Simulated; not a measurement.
# B3O5Ti2, r2SCAN: a self-consistent calculation at fixed positions

Program: an electronic-structure code (development build), plane waves with its own PAW datasets. The cell is a crystal's, with a point defect. It was generated, and needn't be a real material.

## Input

Lengths are in Å, energies in eV and positions fractional. Keys for the starting density, mixing and convergence are left out.

```yaml
crystal:
  lattice:
    - [2.322528, 4.037643, -0.005922]
    - [-2.325467, 4.039339, -0.004199]
    - [-0.000858, -2.698556, 4.979603]
  atoms:
    - { symbol: B, position: [0.95556, 0.24943, 0.753478] }
    - { symbol: O, position: [0.544737, 0.953539, 0.748117] }
    - { symbol: O, position: [0.245694, 0.55114, 0.747585] }
    - { symbol: O, position: [0.05377, 0.742482, 0.249265] }
    - { symbol: O, position: [0.445846, 0.051061, 0.2452] }
    - { symbol: O, position: [0.746666, 0.452199, 0.249206] }
    - { symbol: Ti, position: [0.004953, 0.997369, 0.001407], spin: 1.0 }
    - { symbol: Ti, position: [0.504031, 0.498655, 0.500562], spin: 1.0 }
    - { symbol: B, position: [0.252629, 0.249266, 0.755881] }
    - { symbol: B, position: [0.756295, 0.749417, 0.256196] }
kpoints:
  mp_grid: { grid: [5, 5, 4], shift: [0.5, 0.5, 0.0] }
magnetization:
  spin_polarized: true
  magnetic_field: -317.15
scf:
  occupations: { method: fermi_dirac }
hamiltonian:
  pseudopotentials: { kind: paw }
  xc: r2scan
total_charge: -1
basis:
  ecutwfc: 500
```

## Result

- Free energy: -8316.7370 eV per cell, -831.6737 eV per atom (its zero depends on the PAW datasets)
- Energy extrapolated to zero smearing: -8316.7271 eV per cell
- Valence electrons: 64
- k-points at the start of the run: 51
- Spin: collinear
- Total spin moment of the cell: about 0.0 μB

Electrons near each atom are the smooth valence density's integral over a sphere (radii in Å: B 1.15, O 0.95, Ti 1.40). The spheres may overlap, only waves up to 11 Å⁻¹ are summed, and the values aren't ionic charges. The spin moments are the program's own, from other spheres that don't overlap.

| Atom | Electrons | Spin moment, μB |
|---|---|---|
| B 1 | 3.62 | 0.00 |
| O 2 | 5.98 | -0.01 |
| O 3 | 5.95 | 0.01 |
| O 4 | 5.99 | 0.00 |
| O 5 | 5.96 | -0.01 |
| O 6 | 5.98 | 0.01 |
| Ti 7 | 11.52 | 0.40 |
| Ti 8 | 11.51 | -0.40 |
| B 9 | 5.02 | 0.00 |
| B 10 | 5.07 | 0.00 |

Long-wave Fourier components of the smooth valence density, as its integral over the cell times exp(-iG·r), in electrons:

| h k l | d, Å | Re | Im |
|---|---|---|---|
| 0 0 1 | 4.976 | 0.12 | -2.81 |
| 1 1 -1 | 3.901 | 2.54 | 0.98 |
| 0 1 0 | 3.890 | -0.22 | 2.71 |
| 1 0 0 | 3.886 | -2.61 | -1.49 |
| 1 1 0 | 3.548 | 8.35 | 2.39 |
| 1 0 -1 | 3.547 | 8.56 | 2.12 |
| 0 1 -1 | 3.547 | 12.3 | -0.25 |
| 1 1 -2 | 2.744 | 19.6 | -2.98 |
| 0 1 1 | 2.737 | 16.3 | 0.22 |
| 1 0 1 | 2.735 | 19.5 | -3.20 |
| 0 0 2 | 2.488 | -10.3 | -0.49 |
| 1 0 -2 | 2.401 | 2.57 | 0.94 |
| 0 1 -2 | 2.400 | 0.11 | -2.55 |
| 1 1 1 | 2.398 | -2.51 | -1.07 |

This state isn't known to be the ground state.
